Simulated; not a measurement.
# Tl2Ir2, PBE: a self-consistent calculation at fixed positions

Program: an electronic-structure code (development build), plane waves with its own PAW datasets. The cell is a known structure type with other elements put in, at an estimated volume. It was generated, and needn't be a real material.

## Input

Lengths are in Å, energies in eV and positions fractional. Keys for the starting density, mixing and convergence are left out.

```yaml
crystal:
  lattice:
    - [4.484805, 0.0, 0.0]
    - [0.0, 4.484805, 0.0]
    - [0.0, 0.0, 4.23817]
  atoms:
    - { symbol: Tl, position: [0.0, 0.5, 0.5] }
    - { symbol: Tl, position: [0.5, 0.0, 0.5] }
    - { symbol: Ir, position: [0.0, 0.0, 0.0] }
    - { symbol: Ir, position: [0.5, 0.5, 0.0] }
kpoints:
  mp_grid: { grid: [4, 4, 4], shift: [0.5, 0.5, 0.0] }
magnetization:
  spin_polarized: false
scf:
  occupations: { method: fermi_dirac }
  lower_state_search: "off"
hamiltonian:
  pseudopotentials: { kind: paw }
  xc: pbe
basis:
  ecutwfc: 420
```

## Result

- Free energy: -46755.7574 eV per cell, -11688.9394 eV per atom (its zero depends on the PAW datasets)
- Energy extrapolated to zero smearing: -46755.6966 eV per cell
- Valence electrons: 60
- k-points at the start of the run: 9
- Spin: not polarised

Electrons near each atom are the smooth valence density's integral over a sphere (radii in Å: Tl 1.40, Ir 1.40). The spheres may overlap, only waves up to 11 Å⁻¹ are summed, and the values aren't ionic charges.

| Atom | Electrons |
|---|---|
| Tl 1 | 11.26 |
| Tl 2 | 11.26 |
| Ir 3 | 15.59 |
| Ir 4 | 15.59 |

Long-wave Fourier components of the smooth valence density, as its integral over the cell times exp(-iG·r), in electrons:

| h k l | d, Å | Re | Im |
|---|---|---|---|
| 0 0 1 | 4.238 | 7.35 | 0.00 |
| 1 1 0 | 3.171 | 6.35 | 0.00 |
| 1 -1 0 | 3.171 | 6.35 | 0.00 |
| 1 1 1 | 2.539 | 27.6 | 0.00 |
| 1 1 -1 | 2.539 | 27.6 | 0.00 |
| 1 -1 1 | 2.539 | 27.6 | 0.00 |
| 1 -1 -1 | 2.539 | 27.6 | 0.00 |
| 0 2 0 | 2.242 | 23.3 | 0.00 |
| 2 0 0 | 2.242 | 23.3 | 0.00 |
| 0 0 2 | 2.119 | 20.9 | 0.00 |
| 0 2 1 | 1.982 | 3.76 | 0.00 |
| 0 2 -1 | 1.982 | 3.76 | 0.00 |
| 2 0 1 | 1.982 | 3.76 | 0.00 |
| 2 0 -1 | 1.982 | 3.76 | 0.00 |

This state isn't known to be the ground state.
